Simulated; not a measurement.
# Sb2Ni2O6, PBE +U: a self-consistent calculation at fixed positions

Program: an electronic-structure code (development build), plane waves with its own PAW datasets. The cell is a known structure type with other elements put in, at an estimated volume. It was generated, and needn't be a real material.

## Input

Lengths are in Å, energies in eV and positions fractional. Keys for the starting density, mixing and convergence are left out.

```yaml
crystal:
  lattice:
    - [5.44545214, 0.0, 0.0]
    - [-2.72272557, 4.71590105, 0.0]
    - [-2.72272557, 1.57196401, 4.50718135]
  atoms:
    - { symbol: Sb, position: [0.0, 0.0, 0.0] }
    - { symbol: Sb, position: [0.5, 0.5, 0.5] }
    - { symbol: Ni, position: [0.2205, 0.7795, 0.6615], spin: 2.0 }
    - { symbol: Ni, position: [0.7205, 0.2795, 0.1615], spin: 2.0 }
    - { symbol: O, position: [0.3974, 0.067, 0.8548] }
    - { symbol: O, position: [0.933, 0.4756, 0.8548] }
    - { symbol: O, position: [0.5244, 0.6026, 0.8548] }
    - { symbol: O, position: [0.433, 0.1026, 0.3548] }
    - { symbol: O, position: [0.0244, 0.567, 0.3548] }
    - { symbol: O, position: [0.8974, 0.9756, 0.3548] }
kpoints:
  mp_grid: { grid: [4, 4, 4], shift: [0.0, 0.0, 0.5] }
magnetization:
  spin_polarized: true
  magnetic_field: 56.75
scf:
  occupations: { method: fermi_dirac }
hamiltonian:
  pseudopotentials: { kind: paw }
  xc: pbe
  hubbard:
    projectors: all-electron-ortho-atomic
    sites: [{ species: Ni, l: d, u_eff: 4.01 }]
basis:
  ecutwfc: 420
```

## Result

- Free energy: -28043.9315 eV per cell, -2804.3932 eV per atom (its zero depends on the PAW datasets)
- Energy extrapolated to zero smearing: -28043.8504 eV per cell
- Valence electrons: 102
- k-points at the start of the run: 10
- Spin: collinear
- Total spin moment of the cell: about 2.3 μB

Electrons near each atom are the smooth valence density's integral over a sphere (radii in Å: Sb 1.40, Ni 1.38, O 0.95). The spheres may overlap, only waves up to 11 Å⁻¹ are summed, and the values aren't ionic charges. The spin moments are the program's own, from other spheres that don't overlap.

| Atom | Electrons | Spin moment, μB |
|---|---|---|
| Sb 1 | 12.89 | -0.01 |
| Sb 2 | 12.89 | -0.01 |
| Ni 3 | 18.28 | 1.28 |
| Ni 4 | 18.28 | 1.28 |
| O 5 | 5.64 | -0.06 |
| O 6 | 5.64 | -0.06 |
| O 7 | 5.64 | -0.06 |
| O 8 | 5.64 | -0.06 |
| O 9 | 5.64 | -0.06 |
| O 10 | 5.64 | -0.06 |

Long-wave Fourier components of the smooth valence density, as its integral over the cell times exp(-iG·r), in electrons:

| h k l | d, Å | Re | Im |
|---|---|---|---|
| 0 1 1 | 3.868 | -12.5 | -17.4 |
| 1 0 -1 | 3.868 | -12.5 | 17.4 |
| 1 -1 0 | 3.868 | -12.5 | -17.4 |
| 0 1 -1 | 2.748 | 31.0 | -11.5 |
| 1 0 1 | 2.748 | 31.0 | 11.5 |
| 1 -1 -2 | 2.748 | 31.0 | -11.5 |
| 1 1 0 | 2.723 | 32.5 | 0.00 |
| 1 -2 -1 | 2.723 | 32.5 | 0.00 |
| 2 -1 -1 | 2.723 | 32.5 | 0.00 |
| 1 1 -1 | 2.330 | -8.52 | -6.54 |
| 1 1 1 | 2.330 | 8.52 | -6.54 |
| 1 -2 0 | 2.330 | 8.52 | -6.54 |
| 1 -2 -2 | 2.330 | -8.52 | -6.54 |
| 2 -1 0 | 2.330 | -8.52 | 6.54 |

This state isn't known to be the ground state.
